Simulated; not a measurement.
# Cl8Li6Co, a composed functional: a self-consistent calculation at fixed positions

Program: an electronic-structure code (development build), plane waves with its own PAW datasets. The cell is a slab in vacuum. It was generated, and needn't be a real material.

## Input

Lengths are in Å, energies in eV and positions fractional. Keys for the starting density, mixing and convergence are left out.

```yaml
crystal:
  lattice:
    - [7.422633, 0.0, 0.0]
    - [-3.767496, -6.384646, 0.0]
    - [0.0, 0.0, 18.379906]
  atoms:
    - { symbol: Cl, position: [0.896294, 0.115578, 0.113869] }
    - { symbol: Cl, position: [0.547441, 0.959352, 0.285635] }
    - { symbol: Cl, position: [0.555912, 0.468271, 0.280759] }
    - { symbol: Cl, position: [0.890026, 0.638739, 0.120566] }
    - { symbol: Cl, position: [0.383816, 0.139506, 0.117326] }
    - { symbol: Cl, position: [0.049543, 0.459722, 0.287647] }
    - { symbol: Cl, position: [0.389204, 0.650052, 0.128186] }
    - { symbol: Cl, position: [0.060599, 0.987403, 0.281118] }
    - { symbol: Li, position: [0.53945, 0.434313, 0.04414] }
    - { symbol: Li, position: [0.545506, 0.959339, 0.043187] }
    - { symbol: Li, position: [0.189802, 0.776291, 0.20866] }
    - { symbol: Li, position: [0.192593, 0.286193, 0.200263] }
    - { symbol: Li, position: [0.674938, 0.750312, 0.206243] }
    - { symbol: Li, position: [0.023996, 0.445839, 0.04119] }
    - { symbol: Co, position: [0.057374, 0.971721, 0.043577] }
kpoints:
  mp_grid: { grid: [3, 3, 1], shift: [0.5, 0.5, 0.0] }
magnetization:
  spin_polarized: false
scf:
  occupations: { method: fermi_dirac }
  lower_state_search: "off"
hamiltonian:
  pseudopotentials: { kind: paw }
  xc: { exchange: { rpbe: 0.52, rpw86: 0.48 }, correlation: lyp }
basis:
  ecutwfc: 420
```

## Result

- Free energy: -15112.3726 eV per cell, -1007.4915 eV per atom (its zero depends on the PAW datasets)
- Energy extrapolated to zero smearing: -15112.0540 eV per cell
- Valence electrons: 91
- k-points at the start of the run: 5
- Spin: not polarised

Electrons near each atom are the smooth valence density's integral over a sphere (radii in Å: Cl 1.28, Li 1.40, Co 1.39). The spheres may overlap, only waves up to 11 Å⁻¹ are summed, and the values aren't ionic charges.

| Atom | Electrons |
|---|---|
| Cl 1 | 6.22 |
| Cl 2 | 6.01 |
| Cl 3 | 6.05 |
| Cl 4 | 6.20 |
| Cl 5 | 6.21 |
| Cl 6 | 6.03 |
| Cl 7 | 6.23 |
| Cl 8 | 6.10 |
| Li 9 | 2.48 |
| Li 10 | 2.43 |
| Li 11 | 2.60 |
| Li 12 | 2.63 |
| Li 13 | 2.77 |
| Li 14 | 2.39 |
| Co 15 | 16.11 |

Long-wave Fourier components of the smooth valence density, as its integral over the cell times exp(-iG·r), in electrons:

| h k l | d, Å | Re | Im |
|---|---|---|---|
| 0 0 1 | 18.380 | 40.8 | -61.3 |
| 0 0 2 | 9.190 | -8.52 | -32.1 |
| 1 -1 0 | 6.442 | 14.7 | -5.52 |
| 1 0 0 | 6.393 | 13.4 | -7.72 |
| 0 1 0 | 6.385 | 14.3 | 4.26 |
| 0 0 3 | 6.127 | 9.14 | -11.2 |
| 1 -1 1 | 6.079 | 12.2 | -12.9 |
| 1 -1 -1 | 6.079 | 12.7 | -1.04 |
| 1 0 1 | 6.038 | 8.37 | -8.92 |
| 1 0 -1 | 6.038 | 16.6 | -1.47 |
| 0 1 1 | 6.031 | 16.8 | -1.29 |
| 0 1 -1 | 6.031 | 10.6 | 6.33 |
| 1 -1 2 | 5.275 | 3.74 | -15.6 |
| 1 -1 -2 | 5.275 | 11.0 | 0.74 |

This state isn't known to be the ground state.
